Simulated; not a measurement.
# F2La2S2, Hartree-Fock: a self-consistent calculation at fixed positions

Program: an electronic-structure code (development build), plane waves with its own PAW datasets. The cell is strained, with displaced atoms. It was generated, and needn't be a real material.

## Input

Lengths are in Å, energies in eV and positions fractional. Keys for the starting density, mixing and convergence are left out.

```yaml
crystal:
  lattice:
    - [4.003933, -0.069533, 0.025679]
    - [-0.069533, 3.805073, -0.070131]
    - [0.044302, -0.120995, 6.860577]
  atoms:
    - { symbol: F, position: [0.765409, 0.28014, 0.014692] }
    - { symbol: F, position: [0.224193, 0.758356, 0.032778] }
    - { symbol: La, position: [0.220944, 0.210922, 0.235968] }
    - { symbol: La, position: [0.727169, 0.748133, 0.787846] }
    - { symbol: S, position: [0.309667, 0.262631, 0.638539] }
    - { symbol: S, position: [0.7006, 0.772214, 0.348875] }
kpoints:
  mp_grid: { grid: [3, 3, 2], shift: [0, 0, 0] }
magnetization:
  spin_polarized: false
scf:
  occupations: { method: fermi_dirac }
hamiltonian:
  pseudopotentials: { kind: paw }
  xc: hf
basis:
  ecutwfc: 420
```

## Result

The hybrid ran on the mesh above. Its free energy and density were then corrected to a 5×5×3 mesh, by adding the change that a PBE run showed between the two meshes.

- Free energy: -15747.5700 eV per cell, -2624.5950 eV per atom (its zero depends on the PAW datasets)
- Valence electrons: 48
- k-points at the start of the run: 10
- Spin: not polarised

Electrons near each atom are the smooth valence density's integral over a sphere (radii in Å: F 0.96, La 1.40, S 1.32). The spheres may overlap, only waves up to 11 Å⁻¹ are summed, and the values aren't ionic charges.

| Atom | Electrons |
|---|---|
| F 1 | 6.90 |
| F 2 | 6.93 |
| La 3 | 8.16 |
| La 4 | 8.02 |
| S 5 | 5.65 |
| S 6 | 5.67 |

Long-wave Fourier components of the smooth valence density, as its integral over the cell times exp(-iG·r), in electrons:

| h k l | d, Å | Re | Im |
|---|---|---|---|
| 0 0 1 | 6.857 | 9.51 | -2.55 |
| 1 0 0 | 4.002 | -0.85 | 0.18 |
| 0 1 0 | 3.801 | 0.67 | 0.21 |
| 1 0 1 | 3.474 | -2.12 | -0.94 |
| 1 0 -1 | 3.438 | 7.77 | 2.91 |
| 0 0 2 | 3.428 | 0.38 | -2.21 |
| 0 1 -1 | 3.376 | 2.41 | 2.63 |
| 0 1 1 | 3.276 | -3.88 | -0.84 |
| 1 -1 0 | 2.806 | 0.94 | -1.03 |
| 1 1 0 | 2.709 | -0.20 | -2.11 |
| 1 -1 1 | 2.629 | -11.1 | -0.24 |
| 1 0 2 | 2.619 | -5.33 | -0.17 |
| 0 1 -2 | 2.592 | 3.21 | -0.69 |
| 1 0 -2 | 2.588 | 8.14 | 0.94 |

This state isn't known to be the ground state.
